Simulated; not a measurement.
# SrPt3Al2, r2SCAN with spin-orbit coupling: a self-consistent calculation at fixed positions

Program: an electronic-structure code (development build), plane waves with its own PAW datasets. The cell is strained, with displaced atoms. It was generated, and needn't be a real material.

## Input

Lengths are in Å, energies in eV and positions fractional. Keys for the starting density, mixing and convergence are left out.

```yaml
crystal:
  lattice:
    - [5.676212, -0.037371, -0.061101]
    - [-2.870471, 5.014139, 0.022916]
    - [-0.042014, -0.006061, 3.874792]
  atoms:
    - { symbol: Sr, position: [0.03985, 0.03907, 0.037921] }
    - { symbol: Pt, position: [0.479289, 0.954047, 0.387798] }
    - { symbol: Pt, position: [0.481948, 0.496749, 0.487414] }
    - { symbol: Pt, position: [0.962885, 0.442287, 0.4424] }
    - { symbol: Al, position: [0.655206, 0.326691, 0.975612] }
    - { symbol: Al, position: [0.362229, 0.66705, 0.024369] }
kpoints:
  mp_grid: { grid: [4, 4, 5], shift: [0.5, 0.5, 0.5] }
magnetization:
  noncollinear: true
  spin_orbit: true
scf:
  occupations: { method: fermi_dirac }
hamiltonian:
  pseudopotentials: { kind: paw_fr }
  xc: r2scan
basis:
  ecutwfc: 500
```

## Result

- Free energy: -42171.0066 eV per cell, -7028.5011 eV per atom (its zero depends on the PAW datasets)
- Energy extrapolated to zero smearing: -42170.9729 eV per cell
- Valence electrons: 70
- k-points at the start of the run: 40
- Spin: spinor wavefunctions, with every site's spin moment under 0.01 μB

Electrons near each atom are the smooth valence density's integral over a sphere (radii in Å: Sr 1.40, Pt 1.40, Al 1.40). The spheres may overlap, only waves up to 11 Å⁻¹ are summed, and the values aren't ionic charges.

| Atom | Electrons |
|---|---|
| Sr 1 | 8.11 |
| Pt 2 | 17.36 |
| Pt 3 | 17.27 |
| Pt 4 | 17.15 |
| Al 5 | 2.60 |
| Al 6 | 3.40 |

Long-wave Fourier components of the smooth valence density, as its integral over the cell times exp(-iG·r), in electrons:

| h k l | d, Å | Re | Im |
|---|---|---|---|
| 0 1 0 | 4.995 | -9.20 | -3.14 |
| 1 -1 0 | 4.962 | -8.81 | 5.74 |
| 1 0 0 | 4.907 | -10.1 | -1.84 |
| 0 0 1 | 3.874 | -27.5 | -15.9 |
| 1 -1 -1 | 3.080 | 9.81 | -12.9 |
| 1 0 -1 | 3.071 | 13.6 | -4.34 |
| 0 1 -1 | 3.066 | 16.1 | 3.86 |
| 0 1 1 | 3.056 | 17.1 | -3.11 |
| 1 -1 1 | 3.028 | 13.5 | 5.38 |
| 1 0 1 | 3.011 | 12.2 | 1.97 |
| 1 -2 0 | 2.889 | -5.72 | -0.13 |
| 1 1 0 | 2.856 | -3.28 | -10.9 |
| 2 -1 0 | 2.837 | -5.24 | -4.72 |
| 0 2 0 | 2.498 | 25.9 | 9.52 |

This state isn't known to be the ground state.
